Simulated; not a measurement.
# Ag2ErIn, PBE: a self-consistent calculation at fixed positions

Program: an electronic-structure code (development build), plane waves with its own PAW datasets. The cell is strained, with displaced atoms. It was generated, and needn't be a real material.

## Input

Lengths are in Å, energies in eV and positions fractional. Keys for the starting density, mixing and convergence are left out.

```yaml
crystal:
  lattice:
    - [-0.072414, 3.368968, 3.3705]
    - [3.437394, -0.043003, 3.341089]
    - [3.462105, 3.364268, -0.067714]
  atoms:
    - { symbol: Ag, position: [0.261396, 0.22405, 0.296993] }
    - { symbol: Ag, position: [0.770332, 0.802229, 0.758079] }
    - { symbol: Er, position: [0.973982, 0.00656, 0.019643] }
    - { symbol: In, position: [0.473199, 0.55307, 0.437481] }
kpoints:
  mp_grid: { grid: [5, 5, 5], shift: [0.0, 0.5, 0.5] }
magnetization:
  spin_polarized: false
scf:
  occupations: { method: fermi_dirac }
  lower_state_search: "off"
hamiltonian:
  pseudopotentials: { kind: paw }
  xc: pbe
basis:
  ecutwfc: 420
```

## Result

- Free energy: -32865.5048 eV per cell, -8216.3762 eV per atom (its zero depends on the PAW datasets)
- Energy extrapolated to zero smearing: -32865.2070 eV per cell
- Valence electrons: 73
- k-points at the start of the run: 63
- Spin: not polarised

Electrons near each atom are the smooth valence density's integral over a sphere (radii in Å: Ag 1.40, Er 1.40, In 1.40). The spheres may overlap, only waves up to 11 Å⁻¹ are summed, and the values aren't ionic charges.

| Atom | Electrons |
|---|---|
| Ag 1 | 18.23 |
| Ag 2 | 18.23 |
| Er 3 | 20.15 |
| In 4 | 11.62 |

Long-wave Fourier components of the smooth valence density, as its integral over the cell times exp(-iG·r), in electrons:

| h k l | d, Å | Re | Im |
|---|---|---|---|
| 1 0 0 | 3.989 | 8.37 | 1.12 |
| 0 0 1 | 3.983 | 4.63 | -5.04 |
| 0 1 0 | 3.945 | 15.3 | 1.75 |
| 1 1 1 | 3.879 | 3.65 | -0.53 |
| 0 1 1 | 3.485 | -2.52 | 4.90 |
| 1 1 0 | 3.389 | -2.15 | 5.33 |
| 1 0 1 | 3.388 | -3.54 | 12.4 |
| 1 0 -1 | 2.465 | 39.0 | 3.73 |
| 1 -1 0 | 2.446 | 38.2 | 5.12 |
| 1 1 2 | 2.412 | 35.1 | -8.54 |
| 0 1 -1 | 2.410 | 36.1 | -1.20 |
| 1 2 1 | 2.396 | 35.4 | -9.24 |
| 2 1 1 | 2.382 | 35.7 | -4.64 |
| 1 -1 -1 | 2.113 | 7.00 | 3.23 |

This state isn't known to be the ground state.
